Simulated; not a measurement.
# CdMgGe2O6, a composed functional: a self-consistent calculation at fixed positions

Program: an electronic-structure code (development build), plane waves with its own PAW datasets. The cell is a known structure type with other elements put in, at an estimated volume. It was generated, and needn't be a real material.

## Input

Lengths are in Å, energies in eV and positions fractional. Keys for the starting density, mixing and convergence are left out.

```yaml
crystal:
  lattice:
    - [2.523112, 4.370154, 0.0]
    - [-2.523112, 4.370154, 0.0]
    - [0.0, -2.913436, 5.507503]
  atoms:
    - { symbol: Cd, position: [0.0, 0.0, 0.0] }
    - { symbol: Mg, position: [0.5, 0.5, 0.5] }
    - { symbol: Ge, position: [0.2435, 0.2435, 0.7305] }
    - { symbol: Ge, position: [0.7565, 0.7565, 0.2695] }
    - { symbol: O, position: [0.7618, 0.7662, 0.8367] }
    - { symbol: O, position: [0.3087, 0.7618, 0.8367] }
    - { symbol: O, position: [0.7662, 0.3087, 0.8367] }
    - { symbol: O, position: [0.2382, 0.2338, 0.1633] }
    - { symbol: O, position: [0.6913, 0.2382, 0.1633] }
    - { symbol: O, position: [0.2338, 0.6913, 0.1633] }
kpoints:
  mp_grid: { grid: [4, 4, 3], shift: [0.0, 0.0, 0.0] }
magnetization:
  spin_polarized: false
scf:
  occupations: { method: fermi_dirac }
  lower_state_search: "off"
hamiltonian:
  pseudopotentials: { kind: paw }
  xc: { exchange: r2scan, correlation: pbesol }
basis:
  ecutwfc: 500
```

## Result

- Free energy: -22222.6213 eV per cell, -2222.2621 eV per atom (its zero depends on the PAW datasets)
- Energy extrapolated to zero smearing: -22222.5911 eV per cell
- Valence electrons: 94
- k-points at the start of the run: 26
- Spin: not polarised

Electrons near each atom are the smooth valence density's integral over a sphere (radii in Å: Cd 1.40, Mg 1.40, Ge 1.40, O 0.95). The spheres may overlap, only waves up to 11 Å⁻¹ are summed, and the values aren't ionic charges.

| Atom | Electrons |
|---|---|
| Cd 1 | 21.34 |
| Mg 2 | 8.94 |
| Ge 3 | 12.18 |
| Ge 4 | 12.18 |
| O 5 | 5.68 |
| O 6 | 5.68 |
| O 7 | 5.68 |
| O 8 | 5.68 |
| O 9 | 5.68 |
| O 10 | 5.68 |

Long-wave Fourier components of the smooth valence density, as its integral over the cell times exp(-iG·r), in electrons:

| h k l | d, Å | Re | Im |
|---|---|---|---|
| 0 0 1 | 5.508 | 23.1 | 0.00 |
| 0 1 0 | 4.225 | 6.86 | 0.00 |
| 1 0 0 | 4.225 | 6.86 | 0.00 |
| 1 1 -1 | 4.225 | 6.86 | 0.00 |
| 0 1 -1 | 3.863 | 9.86 | 0.00 |
| 1 0 -1 | 3.863 | 9.86 | 0.00 |
| 1 1 0 | 3.863 | 9.86 | 0.00 |
| 0 1 1 | 3.002 | 29.9 | 0.00 |
| 1 0 1 | 3.002 | 29.9 | 0.00 |
| 1 1 -2 | 3.002 | 29.9 | 0.00 |
| 0 0 2 | 2.754 | -10.3 | 0.00 |
| 0 1 -2 | 2.636 | 17.4 | 0.00 |
| 1 0 -2 | 2.636 | 17.4 | 0.00 |
| 1 1 1 | 2.636 | 17.4 | 0.00 |

This state isn't known to be the ground state.
